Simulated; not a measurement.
# WMnBa2O6, a composed functional: a self-consistent calculation at fixed positions

Program: an electronic-structure code (development build), plane waves with its own PAW datasets. The cell is a known structure type with other elements put in, at an estimated volume. It was generated, and needn't be a real material.

## Input

Lengths are in Å, energies in eV and positions fractional. Keys for the starting density, mixing and convergence are left out.

```yaml
crystal:
  lattice:
    - [0.0, 4.05365965, 4.05365965]
    - [4.05365965, 0.0, 4.05365965]
    - [4.05365965, 4.05365965, 0.0]
  atoms:
    - { symbol: W, position: [0.0, 0.0, 0.0] }
    - { symbol: Mn, position: [0.5, 0.5, 0.5] }
    - { symbol: Ba, position: [0.25, 0.25, 0.25] }
    - { symbol: Ba, position: [0.75, 0.75, 0.75] }
    - { symbol: O, position: [0.77, 0.23, 0.23] }
    - { symbol: O, position: [0.23, 0.77, 0.23] }
    - { symbol: O, position: [0.23, 0.77, 0.77] }
    - { symbol: O, position: [0.77, 0.23, 0.77] }
    - { symbol: O, position: [0.23, 0.23, 0.77] }
    - { symbol: O, position: [0.77, 0.77, 0.23] }
kpoints:
  mp_grid: { grid: [4, 4, 4], shift: [0.0, 0.0, 0.0] }
magnetization:
  spin_polarized: false
scf:
  occupations: { method: fermi_dirac }
  lower_state_search: "off"
hamiltonian:
  pseudopotentials: { kind: paw }
  xc:
    exchange: { pbe: { weight: 1.0, kappa: 1.047, mu: 0.1847 } }
    correlation: { pbe: { weight: 1.0, beta: 0.0805 } }
basis:
  ecutwfc: 420
```

## Result

- Free energy: -29436.2302 eV per cell, -2943.6230 eV per atom (its zero depends on the PAW datasets)
- Energy extrapolated to zero smearing: -29436.1284 eV per cell
- Valence electrons: 85
- k-points at the start of the run: 8
- Spin: not polarised

Electrons near each atom are the smooth valence density's integral over a sphere (radii in Å: W 1.40, Mn 1.40, Ba 1.40, O 0.95). The spheres may overlap, only waves up to 11 Å⁻¹ are summed, and the values aren't ionic charges.

| Atom | Electrons |
|---|---|
| W 1 | 14.23 |
| Mn 2 | 14.27 |
| Ba 3 | 7.41 |
| Ba 4 | 7.41 |
| O 5 | 5.76 |
| O 6 | 5.76 |
| O 7 | 5.76 |
| O 8 | 5.76 |
| O 9 | 5.76 |
| O 10 | 5.76 |

Long-wave Fourier components of the smooth valence density, as the integral over the cell of the density times exp(-iG·r), in electrons:

| h k l | d, Å | Re | Im |
|---|---|---|---|
| 0 0 1 | 4.681 | 1.70 | 0.00 |
| 0 1 0 | 4.681 | 1.70 | 0.00 |
| 1 0 0 | 4.681 | 1.70 | 0.00 |
| 1 1 1 | 4.681 | 1.70 | 0.00 |
| 0 1 1 | 4.054 | 21.3 | 0.00 |
| 1 0 1 | 4.054 | 21.3 | 0.00 |
| 1 1 0 | 4.054 | 21.3 | 0.00 |
| 0 1 -1 | 2.866 | 14.9 | 0.00 |
| 1 0 -1 | 2.866 | 14.9 | 0.00 |
| 1 1 2 | 2.866 | 14.9 | 0.00 |
| 1 2 1 | 2.866 | 14.9 | 0.00 |
| 1 -1 0 | 2.866 | 14.9 | 0.00 |
| 2 1 1 | 2.866 | 14.9 | 0.00 |
| 0 1 2 | 2.444 | -4.40 | 0.00 |

This state isn't known to be the ground state. Spin polarisation was switched off, and a magnetic state may lie much lower.
